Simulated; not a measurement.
# Cl3PbCs, a composed functional: a self-consistent calculation at fixed positions

Program: an electronic-structure code (development build), plane waves with its own PAW datasets. The cell is a crystal's, with a point defect. It was generated, and needn't be a real material.

## Input

Lengths are in Å, energies in eV and positions fractional. Keys for the starting density, mixing and convergence are left out.

```yaml
crystal:
  lattice:
    - [5.496814, -0.16378, 0.068299]
    - [-0.16378, 5.535868, -0.024079]
    - [0.068299, -0.024079, 5.70205]
  atoms:
    - { symbol: Cl, position: [0.507272, 0.598866, 0.532644] }
    - { symbol: Cl, position: [0.011936, 0.474793, 0.51353] }
    - { symbol: Cl, position: [0.435236, 0.022876, 0.559586] }
    - { symbol: Pb, position: [0.58848, 0.424748, 0.995996] }
    - { symbol: Cs, position: [0.963151, 0.934061, 0.000171] }
kpoints:
  mp_grid: { grid: [2, 2, 2], shift: [0, 0, 0] }
magnetization:
  spin_polarized: false
scf:
  occupations: { method: fermi_dirac }
hamiltonian:
  pseudopotentials: { kind: paw }
  xc:
    exchange: hjs_pbesol
    correlation: pbesol
    exx: { coeff: 0.316, omega: 0.212 }
basis:
  ecutwfc: 420
```

## Result

The hybrid ran on the mesh above. Its free energy and density were then corrected to a 4×3×3 mesh, by adding the change that a PBEsol run showed between the two meshes.

- Free energy: -20636.3771 eV per cell, -4127.2754 eV per atom (its zero depends on the PAW datasets)
- Valence electrons: 44
- k-points at the start of the run: 8
- Spin: not polarised

Electrons near each atom are the smooth valence density's integral over a sphere (radii in Å: Cl 1.28, Pb 1.40, Cs 1.40). The spheres may overlap, only waves up to 11 Å⁻¹ are summed, and the values aren't ionic charges.

| Atom | Electrons |
|---|---|
| Cl 1 | 6.14 |
| Cl 2 | 6.16 |
| Cl 3 | 6.10 |
| Pb 4 | 11.74 |
| Cs 5 | 6.67 |

Long-wave Fourier components of the smooth valence density, as its integral over the cell times exp(-iG·r), in electrons:

| h k l | d, Å | Re | Im |
|---|---|---|---|
| 0 0 1 | 5.701 | 0.21 | 4.17 |
| 0 1 0 | 5.528 | -9.01 | -1.04 |
| 1 0 0 | 5.488 | -8.52 | 4.84 |
| 1 -1 0 | 4.016 | 4.55 | -7.75 |
| 1 0 1 | 4.002 | 0.97 | 5.56 |
| 0 1 -1 | 3.984 | 0.21 | -4.00 |
| 0 1 1 | 3.954 | -0.09 | -3.29 |
| 1 0 -1 | 3.907 | -0.25 | 10.1 |
| 1 1 0 | 3.785 | 6.95 | -2.51 |
| 1 -1 1 | 3.319 | 11.9 | -9.51 |
| 1 -1 -1 | 3.248 | 10.8 | -7.75 |
| 1 1 1 | 3.170 | 15.6 | 3.91 |
| 1 1 -1 | 3.136 | 13.7 | 5.58 |
| 0 0 2 | 2.850 | 18.2 | -3.68 |

This state isn't known to be the ground state.
